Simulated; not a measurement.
# Cu2CsCe, PBE: a self-consistent calculation at fixed positions

Program: an electronic-structure code (development build), plane waves with its own PAW datasets. The cell is a known structure type with other elements put in, then strained and with its atoms displaced. It was generated, and needn't be a real material.

## Input

Lengths are in Å, energies in eV and positions fractional. Keys for the starting density, mixing and convergence are left out.

```yaml
crystal:
  lattice:
    - [0.125126, 3.78798, 3.74521]
    - [3.832051, 0.172812, 3.697525]
    - [3.859807, 3.768051, 0.145055]
  atoms:
    - { symbol: Cu, position: [0.245589, 0.24904, 0.243778] }
    - { symbol: Cu, position: [0.720246, 0.757196, 0.765578] }
    - { symbol: Cs, position: [0.504135, 0.50483, 0.500761] }
    - { symbol: Ce, position: [0.994887, 0.003277, 0.000816] }
kpoints:
  mp_grid: { grid: [4, 4, 4], shift: [0.0, 0.0, 0.0] }
magnetization:
  spin_polarized: true
scf:
  occupations: { method: fermi_dirac }
hamiltonian:
  pseudopotentials: { kind: paw }
  xc: pbe
basis:
  ecutwfc: 420
```

## Result

- Free energy: -25494.2679 eV per cell, -6373.5670 eV per atom (its zero depends on the PAW datasets)
- Energy extrapolated to zero smearing: -25494.1160 eV per cell
- Valence electrons: 59
- k-points at the start of the run: 36
- Spin: collinear
- Total spin moment of the cell: about 1.5 μB

Electrons near each atom are the smooth valence density's integral over a sphere (radii in Å: Cu 1.40, Cs 1.40, Ce 1.40). The spheres may overlap, only waves up to 11 Å⁻¹ are summed, and the values aren't ionic charges. The spin moments are the program's own, from other spheres that don't overlap.

| Atom | Electrons | Spin moment, μB |
|---|---|---|
| Cu 1 | 18.31 | 0.04 |
| Cu 2 | 18.31 | 0.04 |
| Cs 3 | 6.79 | 0.03 |
| Ce 4 | 9.34 | 1.09 |

Long-wave Fourier components of the smooth valence density, as its integral over the cell times exp(-iG·r), in electrons:

| h k l | d, Å | Re | Im |
|---|---|---|---|
| 1 1 1 | 4.451 | 1.73 | 0.33 |
| 1 0 0 | 4.259 | -0.51 | 0.07 |
| 0 0 1 | 4.222 | 4.36 | -0.08 |
| 0 1 0 | 4.182 | 2.92 | -0.01 |
| 0 1 1 | 3.780 | -21.1 | 1.25 |
| 1 0 1 | 3.686 | -21.3 | -2.43 |
| 1 1 0 | 3.644 | -21.2 | -2.92 |
| 1 1 2 | 2.693 | 33.5 | 0.65 |
| 2 1 1 | 2.661 | 32.9 | 4.47 |
| 1 2 1 | 2.656 | 33.2 | 0.81 |
| 1 0 -1 | 2.592 | 32.0 | 3.74 |
| 1 -1 0 | 2.588 | 32.1 | 3.60 |
| 0 1 -1 | 2.527 | 31.8 | 0.16 |
| 1 2 2 | 2.320 | 4.00 | 0.12 |

This state isn't known to be the ground state. An open f shell has many self-consistent states, and a run often ends in a higher one.
